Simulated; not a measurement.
# CoMn, PBE: a self-consistent calculation at fixed positions

Program: an electronic-structure code (development build), plane waves with its own PAW datasets. The cell is a known structure type with other elements put in, at an estimated volume, with no exact symmetry. It was generated, and needn't be a real material.

## Input

Lengths are in Å, energies in eV and positions fractional. Keys for the starting density, mixing and convergence are left out.

```yaml
crystal:
  lattice:
    - [2.57977562, 0.02214845, 0.01981888]
    - [0.06565187, 2.58626884, -0.08514885]
    - [-0.23109805, 0.01686696, 3.75757157]
  atoms:
    - { symbol: Co, position: [0.976783654, 0.996671052, 0.00704705], spin: 2.65, spin_axis: [-0.78646, -0.30342, -0.53798] }
    - { symbol: Mn, position: [0.501902013, 0.479507259, 0.501060482], spin: 3.97, spin_axis: [0.39128, -0.44926, 0.80316] }
kpoints:
  mp_grid: { grid: [7, 7, 5], shift: [0.5, 0.5, 0.5] }
magnetization:
  noncollinear: true
  spin_orbit: false
scf:
  occupations: { method: fermi_dirac }
hamiltonian:
  pseudopotentials: { kind: paw }
  xc: pbe
basis:
  ecutwfc: 420
```

## Result

The moments were held by a constraint that the input above leaves out: spin_locking {"lock_directions": true}.

- Free energy: -9024.5478 eV per cell, -4512.2739 eV per atom (its zero depends on the PAW datasets)
- Energy extrapolated to zero smearing: -9024.4855 eV per cell
- Valence electrons: 32
- k-points at the start of the run: 123
- Spin: spinor wavefunctions
- Total spin moment of the cell: about (0.2, -1.2, 1.2) μB

Electrons near each atom are the smooth valence density's integral over a sphere (radii in Å: Co 1.39, Mn 1.40). The spheres may overlap, only waves up to 11 Å⁻¹ are summed, and the values aren't ionic charges. The spin moments are the program's own, under a smooth weight round each atom that overlaps its neighbours', so an atom can show some of a neighbour's spin and they needn't add up to the total.

| Atom | Electrons | Spin moment (x, y, z), μB |
|---|---|---|
| Co 1 | 16.76 | -0.62, -0.25, -0.42 |
| Mn 2 | 14.64 | 0.77, -0.88, 1.57 |

Long-wave Fourier components of the smooth valence density, as its integral over the cell times exp(-iG·r), in electrons:

| h k l | d, Å | Re | Im |
|---|---|---|---|
| 0 0 1 | 3.758 | 2.16 | -0.54 |
| 0 1 0 | 2.586 | 2.27 | -0.97 |
| 1 0 0 | 2.575 | 2.07 | 1.79 |
| 1 0 -1 | 2.178 | 18.1 | 1.88 |
| 0 1 -1 | 2.159 | 18.0 | 1.74 |
| 0 1 1 | 2.103 | 17.7 | 0.72 |
| 1 0 1 | 2.074 | 17.4 | 0.85 |
| 0 0 2 | 1.879 | 15.9 | -0.89 |
| 1 1 0 | 1.855 | 15.6 | 2.27 |
| 1 -1 0 | 1.796 | 15.1 | 0.15 |
| 1 1 -1 | 1.703 | 1.84 | 0.95 |
| 1 -1 -1 | 1.631 | 1.88 | 2.09 |
| 1 1 1 | 1.626 | 1.91 | 0.31 |
| 1 -1 1 | 1.610 | 1.97 | 1.46 |
